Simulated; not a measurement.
# Hg2Ti, a composed functional: a self-consistent calculation at fixed positions

Program: an electronic-structure code (development build), plane waves with its own PAW datasets. The cell is a known structure type with other elements put in, at an estimated volume. It was generated, and needn't be a real material.

## Input

Lengths are in Å, energies in eV and positions fractional. Keys for the starting density, mixing and convergence are left out.

```yaml
crystal:
  lattice:
    - [-2.179224, 2.179224, 2.912229]
    - [2.179224, -2.179224, 2.912229]
    - [2.179224, 2.179224, -2.912229]
  atoms:
    - { symbol: Hg, position: [0.75, 0.25, 0.5] }
    - { symbol: Hg, position: [0.25, 0.75, 0.5] }
    - { symbol: Ti, position: [0.0, 0.0, 0.0] }
kpoints:
  mp_grid: { grid: [3, 3, 4], shift: [0, 0, 0] }
magnetization:
  spin_polarized: false
scf:
  occupations: { method: fermi_dirac }
hamiltonian:
  pseudopotentials: { kind: paw }
  xc:
    exchange: pbe
    correlation: pbe
    exx: { coeff: 0.372, omega: 0.14 }
basis:
  ecutwfc: 420
```

## Result

The hybrid ran on the mesh above. Its free energy and density were then corrected to a 5×5×6 mesh, by adding the change that a PBE run showed between the two meshes.

- Free energy: -30133.5388 eV per cell, -10044.5129 eV per atom (its zero depends on the PAW datasets)
- Valence electrons: 52
- k-points at the start of the run: 14
- Spin: not polarised

Electrons near each atom are the smooth valence density's integral over a sphere (radii in Å: Hg 1.40, Ti 1.40). The spheres may overlap, only waves up to 11 Å⁻¹ are summed, and the values aren't ionic charges.

| Atom | Electrons |
|---|---|
| Hg 1 | 18.97 |
| Hg 2 | 18.97 |
| Ti 3 | 11.15 |

Long-wave Fourier components of the smooth valence density, as its integral over the cell times exp(-iG·r), in electrons:

| h k l | d, Å | Re | Im |
|---|---|---|---|
| 0 1 0 | 3.490 | 8.00 | 0.00 |
| 0 1 -1 | 3.490 | 8.00 | 0.00 |
| 1 0 0 | 3.490 | 8.00 | 0.00 |
| 1 0 -1 | 3.490 | 8.00 | 0.00 |
| 0 0 1 | 3.082 | -18.2 | 0.00 |
| 1 -1 0 | 3.082 | -18.1 | 0.00 |
| 1 1 -1 | 2.912 | -17.3 | 0.00 |
| 1 -1 1 | 2.179 | 22.9 | 0.00 |
| 1 -1 -1 | 2.179 | 22.9 | 0.00 |
| 0 2 -1 | 2.117 | 22.0 | 0.00 |
| 1 1 0 | 2.117 | 22.0 | 0.00 |
| 1 1 -2 | 2.117 | 22.0 | 0.00 |
| 2 0 -1 | 2.117 | 22.0 | 0.00 |
| 0 1 1 | 1.848 | 4.25 | 0.00 |

This state isn't known to be the ground state.
